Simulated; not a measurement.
# F4Se4Hg6, PBE: a self-consistent calculation at fixed positions

Program: an electronic-structure code (development build), plane waves with its own PAW datasets. The cell is a known structure type with other elements put in, at an estimated volume. It was generated, and needn't be a real material.

## Input

Lengths are in Å, energies in eV and positions fractional. Keys for the starting density, mixing and convergence are left out.

```yaml
crystal:
  lattice:
    - [-4.183602, 4.183602, 4.183602]
    - [4.183602, -4.183602, 4.183602]
    - [4.183602, 4.183602, -4.183602]
  atoms:
    - { symbol: F, position: [0.08, 0.08, 0.08] }
    - { symbol: F, position: [0.5, 0.0, 0.42] }
    - { symbol: F, position: [0.42, 0.5, 0.0] }
    - { symbol: F, position: [0.0, 0.42, 0.5] }
    - { symbol: Se, position: [0.576, 0.576, 0.576] }
    - { symbol: Se, position: [0.5, 0.0, 0.924] }
    - { symbol: Se, position: [0.924, 0.5, 0.0] }
    - { symbol: Se, position: [0.0, 0.924, 0.5] }
    - { symbol: Hg, position: [0.25, 0.578, 0.328] }
    - { symbol: Hg, position: [0.75, 0.922, 0.172] }
    - { symbol: Hg, position: [0.328, 0.25, 0.578] }
    - { symbol: Hg, position: [0.172, 0.75, 0.922] }
    - { symbol: Hg, position: [0.578, 0.328, 0.25] }
    - { symbol: Hg, position: [0.922, 0.172, 0.75] }
kpoints:
  mp_grid: { grid: [3, 3, 3], shift: [0.5, 0.5, 0.5] }
magnetization:
  spin_polarized: false
scf:
  occupations: { method: gaussian, width: 0.0853 }
  lower_state_search: "off"
hamiltonian:
  pseudopotentials: { kind: paw }
  xc: pbe
basis:
  ecutwfc: 420
```

## Result

- Free energy: -107989.7455 eV per cell, -7713.5533 eV per atom (its zero depends on the PAW datasets)
- Energy extrapolated to zero smearing: -107989.7455 eV per cell
- Valence electrons: 212
- k-points at the start of the run: 4
- Spin: not polarised

Electrons near each atom are the smooth valence density's integral over a sphere (radii in Å: F 0.96, Se 1.40, Hg 1.40). The spheres may overlap, only waves up to 11 Å⁻¹ are summed, and the values aren't ionic charges.

| Atom | Electrons |
|---|---|
| F 1 | 6.61 |
| F 2 | 6.61 |
| F 3 | 6.61 |
| F 4 | 6.61 |
| Se 5 | 15.19 |
| Se 6 | 15.19 |
| Se 7 | 15.19 |
| Se 8 | 15.19 |
| Hg 9 | 18.59 |
| Hg 10 | 18.59 |
| Hg 11 | 18.59 |
| Hg 12 | 18.59 |
| Hg 13 | 18.59 |
| Hg 14 | 18.59 |

Long-wave Fourier components of the smooth valence density, as its integral over the cell times exp(-iG·r), in electrons:

| h k l | d, Å | Re | Im |
|---|---|---|---|
| 0 0 1 | 5.917 | 0.00 | -7.75 |
| 0 1 0 | 5.917 | 0.00 | -7.75 |
| 0 1 -1 | 5.917 | 0.00 | 7.75 |
| 1 0 0 | 5.917 | 0.00 | -7.75 |
| 1 0 -1 | 5.917 | 0.00 | -7.75 |
| 1 -1 0 | 5.917 | 0.00 | 7.75 |
| 1 1 -1 | 4.184 | -40.7 | 0.00 |
| 1 -1 1 | 4.184 | -40.7 | 0.00 |
| 1 -1 -1 | 4.184 | -40.7 | 0.00 |
| 0 1 1 | 3.416 | 15.1 | 22.6 |
| 0 1 -2 | 3.416 | 15.1 | 22.6 |
| 0 2 -1 | 3.416 | -15.1 | 22.6 |
| 1 0 1 | 3.416 | 15.1 | 22.6 |
| 1 0 -2 | 3.416 | -15.1 | -22.6 |

This state isn't known to be the ground state.
